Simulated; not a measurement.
# Rb2F6V2, r2SCAN: a self-consistent calculation at fixed positions

Program: an electronic-structure code (development build), plane waves with its own PAW datasets. The cell matches entry 4344528 of the Crystallography Open Database, at 0.999 times its volume per atom.

## Input

Lengths are in Å, energies in eV and positions fractional. Keys for the starting density, mixing and convergence are left out.

```yaml
crystal:
  lattice:
    - [4.181027, 0.0, 4.181027]
    - [0.0, 4.181027, 0.0]
    - [4.181027, 0.0, -4.181027]
  atoms:
    - { symbol: Rb, position: [0.0, 0.0, 0.0] }
    - { symbol: Rb, position: [0.5, 0.0, 0.5] }
    - { symbol: F, position: [0.25, 0.5, 0.25] }
    - { symbol: F, position: [0.75, 0.5, 0.75] }
    - { symbol: F, position: [0.25, 0.5, 0.75] }
    - { symbol: F, position: [0.75, 0.5, 0.25] }
    - { symbol: F, position: [0.0, 0.0, 0.5] }
    - { symbol: F, position: [0.5, 0.0, 0.0] }
    - { symbol: V, position: [0.0, 0.5, 0.5], spin: 2.0 }
    - { symbol: V, position: [0.5, 0.5, 0.0], spin: -2.0 }
kpoints:
  mp_grid: { grid: [3, 4, 3], shift: [0.5, 0.5, 0.5] }
magnetization:
  spin_polarized: true
scf:
  occupations: { method: fermi_dirac }
hamiltonian:
  pseudopotentials: { kind: paw }
  xc: r2scan
basis:
  ecutwfc: 500
```

## Result

- Free energy: -17262.2015 eV per cell, -1726.2201 eV per atom (its zero depends on the PAW datasets)
- Energy extrapolated to zero smearing: -17262.2015 eV per cell
- Valence electrons: 86
- k-points at the start of the run: 6
- Spin: collinear
- Total spin moment of the cell: about 0.0 μB

Electrons near each atom are the smooth valence density's integral over a sphere (radii in Å: Rb 1.40, F 0.96, V 1.40). The spheres may overlap, only waves up to 11 Å⁻¹ are summed, and the values aren't ionic charges. The spin moments are the program's own, from other spheres that don't overlap.

| Atom | Electrons | Spin moment, μB |
|---|---|---|
| Rb 1 | 7.49 | 0.00 |
| Rb 2 | 7.49 | 0.00 |
| F 3 | 6.76 | 0.00 |
| F 4 | 6.76 | 0.00 |
| F 5 | 6.76 | 0.00 |
| F 6 | 6.76 | 0.00 |
| F 7 | 6.76 | 0.03 |
| F 8 | 6.76 | -0.03 |
| V 9 | 12.22 | 2.27 |
| V 10 | 12.22 | -2.27 |

Long-wave Fourier components of the smooth valence density, as its integral over the cell times exp(-iG·r), in electrons:

| h k l | d, Å | Re | Im |
|---|---|---|---|
| 0 1 0 | 4.181 | -20.9 | 0.00 |
| 1 0 1 | 4.181 | -20.9 | 0.00 |
| 1 0 -1 | 4.181 | -20.9 | 0.00 |
| 0 0 2 | 2.956 | 13.8 | 0.00 |
| 1 1 1 | 2.956 | 13.8 | 0.00 |
| 1 1 -1 | 2.956 | 13.8 | 0.00 |
| 1 -1 1 | 2.956 | 13.8 | 0.00 |
| 1 -1 -1 | 2.956 | 13.8 | 0.00 |
| 2 0 0 | 2.956 | 13.8 | 0.00 |
| 0 1 2 | 2.414 | 20.4 | 0.00 |
| 0 1 -2 | 2.414 | 20.4 | 0.00 |
| 2 1 0 | 2.414 | 20.4 | 0.00 |
| 2 -1 0 | 2.414 | 20.4 | 0.00 |
| 0 2 0 | 2.091 | 41.7 | 0.00 |

This state isn't known to be the ground state.
